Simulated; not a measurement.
# ZrSe2, a composed functional: a self-consistent calculation at fixed positions

Program: an electronic-structure code (development build), plane waves with its own PAW datasets. The cell is a known structure type with other elements put in, at an estimated volume. It was generated, and needn't be a real material.

## Input

Lengths are in Å, energies in eV and positions fractional. Keys for the starting density, mixing and convergence are left out.

```yaml
crystal:
  lattice:
    - [1.900582, 3.291902, 0.0]
    - [-1.900582, 3.291902, 0.0]
    - [0.0, 0.0, 6.125842]
  atoms:
    - { symbol: Zr, position: [0.0, 0.0, 0.0] }
    - { symbol: Se, position: [0.33333, 0.33334, 0.2492] }
    - { symbol: Se, position: [0.66667, 0.66666, 0.7508] }
kpoints:
  mp_grid: { grid: [6, 6, 3], shift: [0.0, 0.0, 0.0] }
magnetization:
  spin_polarized: false
scf:
  occupations: { method: fermi_dirac, width: 0.0244 }
  lower_state_search: "off"
hamiltonian:
  pseudopotentials: { kind: paw }
  xc: { exchange: r2scan, correlation: pbe }
basis:
  ecutwfc: 500
```

## Result

- Free energy: -15154.7164 eV per cell, -5051.5721 eV per atom (its zero depends on the PAW datasets)
- Energy extrapolated to zero smearing: -15154.7164 eV per cell
- Valence electrons: 44
- k-points at the start of the run: 17
- Spin: not polarised

Electrons near each atom are the smooth valence density's integral over a sphere (radii in Å: Zr 1.40, Se 1.40). The spheres may overlap, only waves up to 11 Å⁻¹ are summed, and the values aren't ionic charges.

| Atom | Electrons |
|---|---|
| Zr 1 | 9.90 |
| Se 2 | 15.23 |
| Se 3 | 15.23 |

Long-wave Fourier components of the smooth valence density, as its integral over the cell times exp(-iG·r), in electrons:

| h k l | d, Å | Re | Im |
|---|---|---|---|
| 0 0 1 | 6.126 | 9.81 | 0.00 |
| 1 0 0 | 3.292 | -5.18 | 0.00 |
| 1 1 0 | 3.292 | -5.18 | 0.00 |
| 0 1 0 | 3.292 | -5.18 | 0.00 |
| 0 0 2 | 3.063 | -16.1 | 0.00 |
| 0 1 1 | 2.900 | -13.0 | 0.00 |
| 0 1 -1 | 2.900 | 24.0 | 0.00 |
| 1 0 1 | 2.900 | -13.0 | 0.00 |
| 1 0 -1 | 2.900 | 24.0 | 0.00 |
| 1 1 1 | 2.900 | 24.0 | 0.00 |
| 1 1 -1 | 2.900 | -13.0 | 0.00 |
| 0 1 2 | 2.242 | 12.3 | 0.00 |
| 0 1 -2 | 2.242 | 12.9 | 0.00 |
| 1 0 2 | 2.242 | 12.3 | 0.00 |

This state isn't known to be the ground state.
